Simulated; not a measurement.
# Ti2O4, r2SCANh: a self-consistent calculation at fixed positions

Program: an electronic-structure code (development build), plane waves with its own PAW datasets. The cell is strained, with displaced atoms. It was generated, and needn't be a real material.

## Input

Lengths are in Å, energies in eV and positions fractional. Keys for the starting density, mixing and convergence are left out.

```yaml
crystal:
  lattice:
    - [-1.92780394, 1.89976256, 4.8490579]
    - [1.96062349, -1.95992762, 4.88601708]
    - [1.92455454, 1.95667822, -4.87297209]
  atoms:
    - { symbol: Ti, position: [0.00392166, 0.01016136, 0.01732206], spin: 1.0 }
    - { symbol: Ti, position: [0.76097336, 0.25723913, 0.50626151], spin: 1.0 }
    - { symbol: O, position: [0.18721438, 0.18227934, 0.01485786] }
    - { symbol: O, position: [0.94622487, 0.44485847, 0.52527125] }
    - { symbol: O, position: [0.5782698, 0.08458115, 0.51790809] }
    - { symbol: O, position: [0.81693723, 0.81379395, 0.98982108] }
kpoints:
  mp_grid: { grid: [3, 3, 4], shift: [0, 0, 0] }
magnetization:
  spin_polarized: true
scf:
  occupations: { method: fermi_dirac }
hamiltonian:
  pseudopotentials: { kind: paw }
  xc: r2scanh
basis:
  ecutwfc: 500
```

## Result

The hybrid ran on the mesh above. Its free energy and density were then corrected to a 5×5×7 mesh, by adding the change that an r2SCAN run showed between the two meshes.

- Free energy: -7287.7142 eV per cell, -1214.6190 eV per atom (its zero depends on the PAW datasets)
- Valence electrons: 48
- k-points at the start of the run: 19
- Spin: collinear, with every site's spin moment under 0.01 μB

Electrons near each atom are the smooth valence density's integral over a sphere (radii in Å: Ti 1.40, O 0.95). The spheres may overlap, only waves up to 11 Å⁻¹ are summed, and the values aren't ionic charges.

| Atom | Electrons |
|---|---|
| Ti 1 | 12.42 |
| Ti 2 | 12.30 |
| O 3 | 5.86 |
| O 4 | 5.89 |
| O 5 | 5.85 |
| O 6 | 5.89 |

Long-wave Fourier components of the smooth valence density, as its integral over the cell times exp(-iG·r), in electrons:

| h k l | d, Å | Re | Im |
|---|---|---|---|
| 1 1 -1 | 4.867 | 0.22 | 0.52 |
| 0 1 0 | 3.617 | 11.3 | -12.7 |
| 0 1 -1 | 3.600 | 12.6 | 13.0 |
| 1 0 -1 | 3.600 | 12.7 | -11.5 |
| 1 0 0 | 3.570 | 12.8 | 11.7 |
| 1 -1 0 | 2.739 | 0.00 | 0.07 |
| 0 0 1 | 2.735 | 0.02 | 0.56 |
| 1 2 -1 | 2.499 | -1.85 | -2.08 |
| 1 2 -2 | 2.498 | -2.36 | 1.80 |
| 2 1 -2 | 2.482 | -0.95 | -1.14 |
| 2 1 -1 | 2.468 | -1.65 | 1.58 |
| 2 2 -2 | 2.434 | 8.47 | -0.59 |
| 0 2 -1 | 2.401 | 2.35 | -0.37 |
| 1 1 -2 | 2.388 | 2.73 | -0.06 |

This state isn't known to be the ground state. A hybrid can settle in a wrong state on a partly filled d or f shell, so these values are doubtful.
